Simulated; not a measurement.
# Li12Sm4Bi8, PBEsol: a self-consistent calculation at fixed positions

Program: an electronic-structure code (development build), plane waves with its own PAW datasets. The cell is strained, with displaced atoms. It was generated, and needn't be a real material.

## Input

Lengths are in Å, energies in eV and positions fractional. Keys for the starting density, mixing and convergence are left out.

```yaml
crystal:
  lattice:
    - [2.38999, 3.963434, -7.53837]
    - [-4.530078, 7.875842, 0.050896]
    - [2.368369, 4.044207, 7.575641]
  atoms:
    - { symbol: Li, position: [0.321873, 0.174226, 0.968242] }
    - { symbol: Li, position: [0.31362, 0.683761, 0.942617] }
    - { symbol: Li, position: [0.801738, 0.161025, 0.465377] }
    - { symbol: Li, position: [0.845519, 0.680905, 0.50617] }
    - { symbol: Li, position: [0.144729, 0.310415, 0.505484] }
    - { symbol: Li, position: [0.176684, 0.839717, 0.505382] }
    - { symbol: Li, position: [0.656117, 0.35391, 0.003928] }
    - { symbol: Li, position: [0.648018, 0.826424, 0.010276] }
    - { symbol: Li, position: [0.212826, 0.027305, 0.751457] }
    - { symbol: Li, position: [0.260706, 0.485798, 0.747861] }
    - { symbol: Li, position: [0.74399, 0.010208, 0.24789] }
    - { symbol: Li, position: [0.744686, 0.510264, 0.270254] }
    - { symbol: Sm, position: [0.992416, 0.995174, 0.994522] }
    - { symbol: Sm, position: [0.017198, 0.49711, 0.994976] }
    - { symbol: Sm, position: [0.497769, 0.004071, 0.490021] }
    - { symbol: Sm, position: [0.501297, 0.49015, 0.497859] }
    - { symbol: Bi, position: [0.065445, 0.171512, 0.281807] }
    - { symbol: Bi, position: [0.048978, 0.670355, 0.284532] }
    - { symbol: Bi, position: [0.53674, 0.175894, 0.807028] }
    - { symbol: Bi, position: [0.528442, 0.657181, 0.776446] }
    - { symbol: Bi, position: [0.442064, 0.321984, 0.228342] }
    - { symbol: Bi, position: [0.461601, 0.850589, 0.21934] }
    - { symbol: Bi, position: [0.996033, 0.318199, 0.72247] }
    - { symbol: Bi, position: [0.936024, 0.843898, 0.713663] }
kpoints:
  mp_grid: { grid: [3, 3, 3], shift: [0.5, 0.0, 0.5] }
magnetization:
  spin_polarized: false
scf:
  occupations: { method: methfessel_paxton, width: 0.0244 }
  lower_state_search: "off"
hamiltonian:
  pseudopotentials: { kind: paw }
  xc: pbesol
basis:
  ecutwfc: 420
```

## Result

- Free energy: -132945.9346 eV per cell, -5539.4139 eV per atom (its zero depends on the PAW datasets)
- Energy extrapolated to zero smearing: -132945.9342 eV per cell
- Valence electrons: 220
- k-points at the start of the run: 14
- Spin: not polarised

Electrons near each atom are the smooth valence density's integral over a sphere (radii in Å: Li 1.40, Sm 1.40, Bi 1.40). The spheres may overlap, only waves up to 11 Å⁻¹ are summed, and the values aren't ionic charges.

| Atom | Electrons |
|---|---|
| Li 1 | 3.02 |
| Li 2 | 2.66 |
| Li 3 | 2.79 |
| Li 4 | 2.74 |
| Li 5 | 2.82 |
| Li 6 | 2.77 |
| Li 7 | 2.80 |
| Li 8 | 2.65 |
| Li 9 | 2.61 |
| Li 10 | 2.57 |
| Li 11 | 2.51 |
| Li 12 | 2.46 |
| Sm 13 | 13.68 |
| Sm 14 | 13.69 |
| Sm 15 | 13.74 |
| Sm 16 | 13.66 |
| Bi 17 | 13.04 |
| Bi 18 | 12.99 |
| Bi 19 | 13.01 |
| Bi 20 | 13.04 |
| Bi 21 | 13.09 |
| Bi 22 | 13.01 |
| Bi 23 | 13.07 |
| Bi 24 | 13.09 |

Long-wave Fourier components of the smooth valence density, as its integral over the cell times exp(-iG·r), in electrons:

| h k l | d, Å | Re | Im |
|---|---|---|---|
| 0 1 0 | 7.918 | 3.03 | -4.71 |
| 1 0 -1 | 7.557 | 40.0 | -3.40 |
| 0 0 1 | 7.160 | -0.04 | 0.21 |
| 1 0 0 | 7.143 | -0.94 | -7.46 |
| 0 1 1 | 7.060 | 0.28 | -3.90 |
| 1 1 0 | 6.997 | -5.78 | 4.96 |
| 1 -1 -1 | 5.489 | 2.80 | -5.48 |
| 1 1 -1 | 5.444 | -0.53 | -3.18 |
| 1 1 1 | 4.656 | -0.19 | 6.40 |
| 1 -1 0 | 4.442 | 6.26 | 2.28 |
| 0 1 -1 | 4.434 | 0.61 | 1.74 |
| 0 2 1 | 4.364 | 1.68 | -1.15 |
| 1 2 0 | 4.337 | -3.28 | 4.02 |
| 1 0 -2 | 4.286 | -1.97 | 9.34 |

This state isn't known to be the ground state.
